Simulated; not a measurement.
# Ca2Ti2O6, r2SCAN: a self-consistent calculation at fixed positions

Program: an electronic-structure code (development build), plane waves with its own PAW datasets. The cell matches entry 1011211 of the Crystallography Open Database, at 1.000 times its volume per atom.

## Input

Lengths are in Å, energies in eV and positions fractional. Keys for the starting density, mixing and convergence are left out.

```yaml
crystal:
  lattice:
    - [7.58975557, 0.0, 0.0]
    - [0.0, 3.79487778, 0.0]
    - [0.0, 0.0, 3.79487778]
  atoms:
    - { symbol: Ca, position: [0.0, 0.0, 0.0] }
    - { symbol: Ca, position: [0.5, 0.0, 0.0] }
    - { symbol: Ti, position: [0.25, 0.5, 0.5] }
    - { symbol: Ti, position: [0.75, 0.5, 0.5] }
    - { symbol: O, position: [0.25, 0.5, 0.0] }
    - { symbol: O, position: [0.75, 0.5, 0.0] }
    - { symbol: O, position: [0.0, 0.5, 0.5] }
    - { symbol: O, position: [0.5, 0.5, 0.5] }
    - { symbol: O, position: [0.25, 0.0, 0.5] }
    - { symbol: O, position: [0.75, 0.0, 0.5] }
kpoints:
  mp_grid: { grid: [3, 5, 5], shift: [0.0, 0.5, 0.5] }
magnetization:
  spin_polarized: false
scf:
  occupations: { method: fermi_dirac }
hamiltonian:
  pseudopotentials: { kind: paw }
  xc: r2scan
basis:
  ecutwfc: 500
```

## Result

- Free energy: -12081.6865 eV per cell, -1208.1686 eV per atom (its zero depends on the PAW datasets)
- Energy extrapolated to zero smearing: -12081.6865 eV per cell
- Valence electrons: 80
- k-points at the start of the run: 12
- Spin: not polarised

Electrons near each atom are the smooth valence density's integral over a sphere (radii in Å: Ca 1.40, Ti 1.40, O 0.95). The spheres may overlap, only waves up to 11 Å⁻¹ are summed, and the values aren't ionic charges.

| Atom | Electrons |
|---|---|
| Ca 1 | 8.36 |
| Ca 2 | 8.36 |
| Ti 3 | 12.59 |
| Ti 4 | 12.59 |
| O 5 | 5.82 |
| O 6 | 5.82 |
| O 7 | 5.82 |
| O 8 | 5.82 |
| O 9 | 5.82 |
| O 10 | 5.82 |

Long-wave Fourier components of the smooth valence density, as its integral over the cell times exp(-iG·r), in electrons:

| h k l | d, Å | Re | Im |
|---|---|---|---|
| 2 0 0 | 3.795 | -13.7 | 0.00 |
| 0 0 1 | 3.795 | -13.7 | 0.00 |
| 0 1 0 | 3.795 | -13.7 | 0.00 |
| 2 0 1 | 2.683 | 14.7 | 0.00 |
| 2 0 -1 | 2.683 | 14.7 | 0.00 |
| 2 1 0 | 2.683 | 14.7 | 0.00 |
| 2 -1 0 | 2.683 | 14.7 | 0.00 |
| 0 1 1 | 2.683 | 14.7 | 0.00 |
| 0 1 -1 | 2.683 | 14.7 | 0.00 |
| 2 1 1 | 2.191 | 18.2 | 0.00 |
| 2 1 -1 | 2.191 | 18.2 | 0.00 |
| 2 -1 1 | 2.191 | 18.2 | 0.00 |
| 2 -1 -1 | 2.191 | 18.2 | 0.00 |
| 4 0 0 | 1.897 | 32.5 | 0.00 |

This state isn't known to be the ground state.
